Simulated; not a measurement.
# ZrAs, PBE: a self-consistent calculation at fixed positions

Program: an electronic-structure code (development build), plane waves with its own PAW datasets. The cell is a known structure type with other elements put in, at an estimated volume. It was generated, and needn't be a real material.

## Input

Lengths are in Å, energies in eV and positions fractional. Keys for the starting density, mixing and convergence are left out.

```yaml
crystal:
  lattice:
    - [0.0, 2.68526, 2.68526]
    - [2.68526, 0.0, 2.68526]
    - [2.68526, 2.68526, 0.0]
  atoms:
    - { symbol: Zr, position: [0.0, 0.0, 0.0] }
    - { symbol: As, position: [0.5, 0.5, 0.5] }
kpoints:
  mp_grid: { grid: [6, 6, 6], shift: [0.0, 0.0, 0.0] }
magnetization:
  spin_polarized: false
scf:
  occupations: { method: fermi_dirac }
  lower_state_search: "off"
hamiltonian:
  pseudopotentials: { kind: paw }
  xc: pbe
basis:
  ecutwfc: 420
```

## Result

- Free energy: -9042.1398 eV per cell, -4521.0699 eV per atom (its zero depends on the PAW datasets)
- Energy extrapolated to zero smearing: -9042.1190 eV per cell
- Valence electrons: 27
- k-points at the start of the run: 16
- Spin: not polarised

Electrons near each atom are the smooth valence density's integral over a sphere (radii in Å: Zr 1.40, As 1.40). The spheres may overlap, only waves up to 11 Å⁻¹ are summed, and the values aren't ionic charges.

| Atom | Electrons |
|---|---|
| Zr 1 | 10.15 |
| As 2 | 14.51 |

Long-wave Fourier components of the smooth valence density, as the integral over the cell of the density times exp(-iG·r), in electrons:

| h k l | d, Å | Re | Im |
|---|---|---|---|
| 0 1 0 | 3.101 | -4.20 | 0.00 |
| 1 0 0 | 3.101 | -4.20 | 0.00 |
| 0 0 1 | 3.101 | -4.20 | 0.00 |
| 1 1 1 | 3.101 | -4.20 | 0.00 |
| 0 1 1 | 2.685 | 14.4 | 0.00 |
| 1 0 1 | 2.685 | 14.4 | 0.00 |
| 1 1 0 | 2.685 | 14.4 | 0.00 |
| 0 1 -1 | 1.899 | 9.57 | 0.00 |
| 1 0 -1 | 1.899 | 9.57 | 0.00 |
| 1 1 2 | 1.899 | 9.57 | 0.00 |
| 1 2 1 | 1.899 | 9.57 | 0.00 |
| 1 -1 0 | 1.899 | 9.57 | 0.00 |
| 2 1 1 | 1.899 | 9.57 | 0.00 |
| 0 1 2 | 1.619 | -3.69 | 0.00 |

This state isn't known to be the ground state.
